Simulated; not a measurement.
# Pb3O8V2, r2SCAN: a self-consistent calculation at fixed positions

Program: an electronic-structure code (development build), plane waves with its own PAW datasets. The cell is strained, with displaced atoms. It was generated, and needn't be a real material.

## Input

Lengths are in Å, energies in eV and positions fractional. Keys for the starting density, mixing and convergence are left out.

```yaml
crystal:
  lattice:
    - [7.5080963, -0.03947858, 0.03987895]
    - [5.18431609, 5.44687258, 0.03166215]
    - [5.22726658, 2.21945986, 4.95147863]
  atoms:
    - { symbol: Pb, position: [0.00093769, 0.99056847, 0.00874418] }
    - { symbol: O, position: [0.34874407, 0.32101349, 0.33837071] }
    - { symbol: O, position: [0.6591448, 0.67461787, 0.66324503] }
    - { symbol: O, position: [0.27176235, 0.280739, 0.76057888] }
    - { symbol: O, position: [0.74662883, 0.28409573, 0.28560283] }
    - { symbol: O, position: [0.27828229, 0.74860406, 0.28652057] }
    - { symbol: O, position: [0.71378248, 0.71831414, 0.2498679] }
    - { symbol: O, position: [0.72201579, 0.25175395, 0.7036144] }
    - { symbol: O, position: [0.25568506, 0.71732998, 0.71951294] }
    - { symbol: Pb, position: [0.21091366, 0.1976886, 0.21378011] }
    - { symbol: Pb, position: [0.8000155, 0.78031922, 0.79492913] }
    - { symbol: V, position: [0.4141562, 0.410561, 0.4170238] }
    - { symbol: V, position: [0.58401847, 0.58420571, 0.59057549] }
kpoints:
  mp_grid: { grid: [4, 4, 4], shift: [0.5, 0.5, 0.0] }
magnetization:
  spin_polarized: false
scf:
  occupations: { method: fermi_dirac, width: 0.0215 }
  lower_state_search: "off"
hamiltonian:
  pseudopotentials: { kind: paw }
  xc: r2scan
basis:
  ecutwfc: 500
```

## Result

- Free energy: -46149.3330 eV per cell, -3549.9487 eV per atom (its zero depends on the PAW datasets)
- Energy extrapolated to zero smearing: -46149.3330 eV per cell
- Valence electrons: 116
- k-points at the start of the run: 32
- Spin: not polarised

Electrons near each atom are the smooth valence density's integral over a sphere (radii in Å: Pb 1.40, O 0.95, V 1.40). The spheres may overlap, only waves up to 11 Å⁻¹ are summed, and the values aren't ionic charges.

| Atom | Electrons |
|---|---|
| Pb 1 | 11.62 |
| O 2 | 5.85 |
| O 3 | 5.82 |
| O 4 | 5.73 |
| O 5 | 5.76 |
| O 6 | 5.74 |
| O 7 | 5.74 |
| O 8 | 5.75 |
| O 9 | 5.79 |
| Pb 10 | 11.66 |
| Pb 11 | 11.66 |
| V 12 | 15.86 |
| V 13 | 15.94 |

Long-wave Fourier components of the smooth valence density, as its integral over the cell times exp(-iG·r), in electrons:

| h k l | d, Å | Re | Im |
|---|---|---|---|
| 1 1 1 | 6.704 | -6.12 | -0.42 |
| 0 1 0 | 4.978 | -11.5 | 0.64 |
| 1 0 0 | 4.962 | -12.2 | -0.27 |
| 0 0 1 | 4.922 | -12.7 | -0.31 |
| 1 0 1 | 4.585 | 9.34 | 0.00 |
| 0 1 1 | 4.579 | 7.35 | -0.62 |
| 1 1 0 | 4.506 | 8.28 | -0.43 |
| 1 2 1 | 3.589 | -5.22 | 1.39 |
| 1 1 2 | 3.585 | -5.53 | -0.53 |
| 2 1 1 | 3.580 | -6.31 | -1.15 |
| 2 2 2 | 3.352 | -19.1 | -0.47 |
| 1 2 2 | 3.174 | 28.9 | 0.06 |
| 2 1 2 | 3.174 | 31.3 | -0.93 |
| 2 2 1 | 3.136 | 30.0 | 1.92 |

This state isn't known to be the ground state.
